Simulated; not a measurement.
# DyRu5, PBE: a self-consistent calculation at fixed positions

Program: an electronic-structure code (development build), plane waves with its own PAW datasets. The cell is a known structure type with other elements put in, then strained and with its atoms displaced. It was generated, and needn't be a real material.

## Input

Lengths are in Å, energies in eV and positions fractional. Keys for the starting density, mixing and convergence are left out.

```yaml
crystal:
  lattice:
    - [5.126651, -0.074528, 0.005952]
    - [-2.627869, 4.551075, 0.034656]
    - [0.00496, 0.036206, 4.368561]
  atoms:
    - { symbol: Dy, position: [0.001703, 0.988902, 0.019364] }
    - { symbol: Ru, position: [0.506257, 0.975202, 0.473881] }
    - { symbol: Ru, position: [0.510286, 0.510235, 0.518448] }
    - { symbol: Ru, position: [0.003144, 0.511102, 0.484581] }
    - { symbol: Ru, position: [0.349584, 0.662911, 0.960878] }
    - { symbol: Ru, position: [0.66003, 0.332754, 0.011677] }
kpoints:
  mp_grid: { grid: [4, 4, 4], shift: [0.0, 0.0, 0.5] }
magnetization:
  spin_polarized: true
scf:
  occupations: { method: fermi_dirac, width: 0.0513 }
hamiltonian:
  pseudopotentials: { kind: paw }
  xc: pbe
basis:
  ecutwfc: 420
```

## Result

- Free energy: -39997.4869 eV per cell, -6666.2478 eV per atom (its zero depends on the PAW datasets)
- Energy extrapolated to zero smearing: -39997.4274 eV per cell
- Valence electrons: 100
- k-points at the start of the run: 32
- Spin: collinear
- Total spin moment of the cell: about 4.7 μB

Electrons near each atom are the smooth valence density's integral over a sphere (radii in Å: Dy 1.40, Ru 1.40). The spheres may overlap, only waves up to 11 Å⁻¹ are summed, and the values aren't ionic charges. The spin moments are the program's own, from other spheres that don't overlap.

| Atom | Electrons | Spin moment, μB |
|---|---|---|
| Dy 1 | 17.84 | 4.78 |
| Ru 2 | 15.40 | -0.07 |
| Ru 3 | 15.45 | -0.02 |
| Ru 4 | 15.38 | -0.07 |
| Ru 5 | 15.37 | 0.02 |
| Ru 6 | 15.25 | 0.03 |

Long-wave Fourier components of the smooth valence density, as its integral over the cell times exp(-iG·r), in electrons:

| h k l | d, Å | Re | Im |
|---|---|---|---|
| 1 -1 0 | 4.513 | -7.38 | 1.01 |
| 0 1 0 | 4.512 | -9.77 | 4.59 |
| 1 0 0 | 4.402 | -10.8 | 1.31 |
| 0 0 1 | 4.368 | 2.95 | -1.58 |
| 0 1 1 | 3.165 | 10.6 | -6.72 |
| 1 -1 -1 | 3.148 | 16.9 | -3.92 |
| 1 -1 1 | 3.129 | 11.3 | -0.78 |
| 1 0 1 | 3.117 | 14.1 | -3.49 |
| 0 1 -1 | 3.112 | 15.1 | 1.92 |
| 1 0 -1 | 3.085 | 8.93 | 2.68 |
| 1 -2 0 | 2.627 | 19.9 | 0.73 |
| 2 -1 0 | 2.562 | 18.6 | -3.82 |
| 1 1 0 | 2.562 | 19.1 | -0.95 |
| 1 -2 -1 | 2.265 | 29.2 | -4.57 |

This state isn't known to be the ground state. An open f shell has many self-consistent states, and a run often ends in a higher one.
